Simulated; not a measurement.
# PbNiF6, r2SCAN with spin-orbit coupling: a self-consistent calculation at fixed positions

Program: an electronic-structure code (development build), plane waves with its own PAW datasets. The cell matches entry 1527520 of the Crystallography Open Database, at 1.016 times its volume per atom.

## Input

Lengths are in Å, energies in eV and positions fractional. Keys for the starting density, mixing and convergence are left out.

```yaml
crystal:
  lattice:
    - [2.618911, 4.536085, 0.0]
    - [-2.618911, 4.536085, 0.0]
    - [0.0, -3.024053, 4.691591]
  atoms:
    - { symbol: Pb, position: [0.5, 0.5, 0.5] }
    - { symbol: Ni, position: [0.0, 0.0, 0.0], spin: 2, spin_axis: [0.5, 0.86603, 0.0] }
    - { symbol: F, position: [0.239, 0.619, 0.76] }
    - { symbol: F, position: [0.902, 0.239, 0.76] }
    - { symbol: F, position: [0.619, 0.902, 0.76] }
    - { symbol: F, position: [0.761, 0.381, 0.24] }
    - { symbol: F, position: [0.098, 0.761, 0.24] }
    - { symbol: F, position: [0.381, 0.098, 0.24] }
kpoints:
  mp_grid: { grid: [4, 4, 4], shift: [0.0, 0.0, 0.5] }
magnetization:
  noncollinear: true
  spin_orbit: true
scf:
  occupations: { method: fermi_dirac }
hamiltonian:
  pseudopotentials: { kind: paw_fr }
  xc: r2scan
basis:
  ecutwfc: 500
```

## Result

- Free energy: -22589.0490 eV per cell, -2823.6311 eV per atom (its zero depends on the PAW datasets)
- Energy extrapolated to zero smearing: -22589.0471 eV per cell
- Valence electrons: 74
- k-points at the start of the run: 32
- Spin: spinor wavefunctions
- Total spin moment of the cell: about (1.0, 1.7, 0.0) μB

Electrons near each atom are the smooth valence density's integral over a sphere (radii in Å: Pb 1.40, Ni 1.38, F 0.96). The spheres may overlap, only waves up to 11 Å⁻¹ are summed, and the values aren't ionic charges. The spin moments are the program's own, under a smooth weight round each atom that overlaps its neighbours', so an atom can show some of a neighbour's spin and they needn't add up to the total.

| Atom | Electrons | Spin moment (x, y, z), μB |
|---|---|---|
| Pb 1 | 11.98 | 0.01, 0.02, 0.00 |
| Ni 2 | 17.67 | 0.86, 1.48, 0.00 |
| F 3 | 6.71 | 0.05, 0.09, 0.00 |
| F 4 | 6.71 | 0.05, 0.09, 0.00 |
| F 5 | 6.71 | 0.05, 0.09, 0.00 |
| F 6 | 6.71 | 0.05, 0.09, 0.00 |
| F 7 | 6.71 | 0.05, 0.09, 0.00 |
| F 8 | 6.71 | 0.05, 0.09, 0.00 |

Long-wave Fourier components of the smooth valence density, as its integral over the cell times exp(-iG·r), in electrons:

| h k l | d, Å | Re | Im |
|---|---|---|---|
| 0 0 1 | 4.692 | 7.80 | 0.00 |
| 0 1 0 | 4.317 | 7.42 | 0.00 |
| 1 0 0 | 4.317 | 7.42 | 0.00 |
| 1 1 -1 | 4.317 | 7.42 | 0.00 |
| 1 1 0 | 3.813 | 26.7 | 0.00 |
| 0 1 -1 | 3.813 | 26.7 | 0.00 |
| 1 0 -1 | 3.813 | 26.7 | 0.00 |
| 0 1 1 | 2.780 | 17.1 | 0.00 |
| 1 0 1 | 2.780 | 17.1 | 0.00 |
| 1 1 -2 | 2.780 | 17.1 | 0.00 |
| 1 -1 0 | 2.619 | 4.29 | 0.00 |
| 1 2 -1 | 2.619 | 4.29 | 0.00 |
| 2 1 -1 | 2.619 | 4.29 | 0.00 |
| 1 1 1 | 2.392 | 5.00 | 0.00 |

This state isn't known to be the ground state.
